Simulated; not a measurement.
# Cs4F4, r2SCAN: a self-consistent calculation at fixed positions

Program: an electronic-structure code (development build), plane waves with its own PAW datasets. The cell is disordered. It was generated, and needn't be a real material.

## Input

Lengths are in Å, energies in eV and positions fractional. Keys for the starting density, mixing and convergence are left out.

```yaml
crystal:
  lattice:
    - [6.619187, -0.555428, -0.45805]
    - [1.161049, 6.450151, 0.407577]
    - [0.504237, 0.959317, 5.568986]
  atoms:
    - { symbol: Cs, position: [0.154746, 0.176866, 0.441314] }
    - { symbol: Cs, position: [0.113538, 0.588609, 0.835519] }
    - { symbol: Cs, position: [0.563633, 0.175594, 0.918495] }
    - { symbol: Cs, position: [0.602387, 0.758602, 0.520517] }
    - { symbol: F, position: [0.784233, 0.365252, 0.524941] }
    - { symbol: F, position: [0.363687, 0.816729, 0.104099] }
    - { symbol: F, position: [0.872989, 0.960814, 0.734865] }
    - { symbol: F, position: [0.768491, 0.35207, 0.231954] }
kpoints:
  mp_grid: { grid: [3, 3, 3], shift: [0.5, 0.5, 0.0] }
magnetization:
  spin_polarized: false
scf:
  occupations: { method: cold, width: 0.0845 }
  lower_state_search: "off"
hamiltonian:
  pseudopotentials: { kind: paw }
  xc: r2scan
basis:
  ecutwfc: 500
```

## Result

- Free energy: -25987.2133 eV per cell, -3248.4017 eV per atom (its zero depends on the PAW datasets)
- Energy extrapolated to zero smearing: -25987.2133 eV per cell
- Valence electrons: 64
- k-points at the start of the run: 14
- Spin: not polarised

Electrons near each atom are the smooth valence density's integral over a sphere (radii in Å: Cs 1.40, F 0.96). The spheres may overlap, only waves up to 11 Å⁻¹ are summed, and the values aren't ionic charges.

| Atom | Electrons |
|---|---|
| Cs 1 | 6.69 |
| Cs 2 | 6.69 |
| Cs 3 | 6.72 |
| Cs 4 | 6.71 |
| F 5 | 6.75 |
| F 6 | 6.69 |
| F 7 | 6.71 |
| F 8 | 6.73 |

Long-wave Fourier components of the smooth valence density, as the integral over the cell of the density times exp(-iG·r), in electrons:

| h k l | d, Å | Re | Im |
|---|---|---|---|
| 1 0 0 | 6.631 | -0.34 | 10.1 |
| 0 1 0 | 6.344 | 1.48 | -4.54 |
| 0 0 1 | 5.503 | -4.34 | 3.94 |
| 1 1 0 | 4.807 | 6.50 | -8.58 |
| 0 1 1 | 4.771 | -2.43 | 9.49 |
| 1 -1 0 | 4.389 | -13.1 | 1.23 |
| 1 0 -1 | 4.267 | -3.49 | -14.9 |
| 1 0 1 | 4.203 | -8.05 | -2.80 |
| 1 1 1 | 3.977 | -16.6 | 9.66 |
| 1 -1 -1 | 3.776 | -7.83 | -9.36 |
| 0 1 -1 | 3.732 | 7.03 | 0.84 |
| 1 1 -1 | 3.345 | 19.3 | 13.2 |
| 2 0 0 | 3.315 | -9.34 | 2.77 |
| 0 2 0 | 3.172 | -6.91 | 10.4 |

This state isn't known to be the ground state.
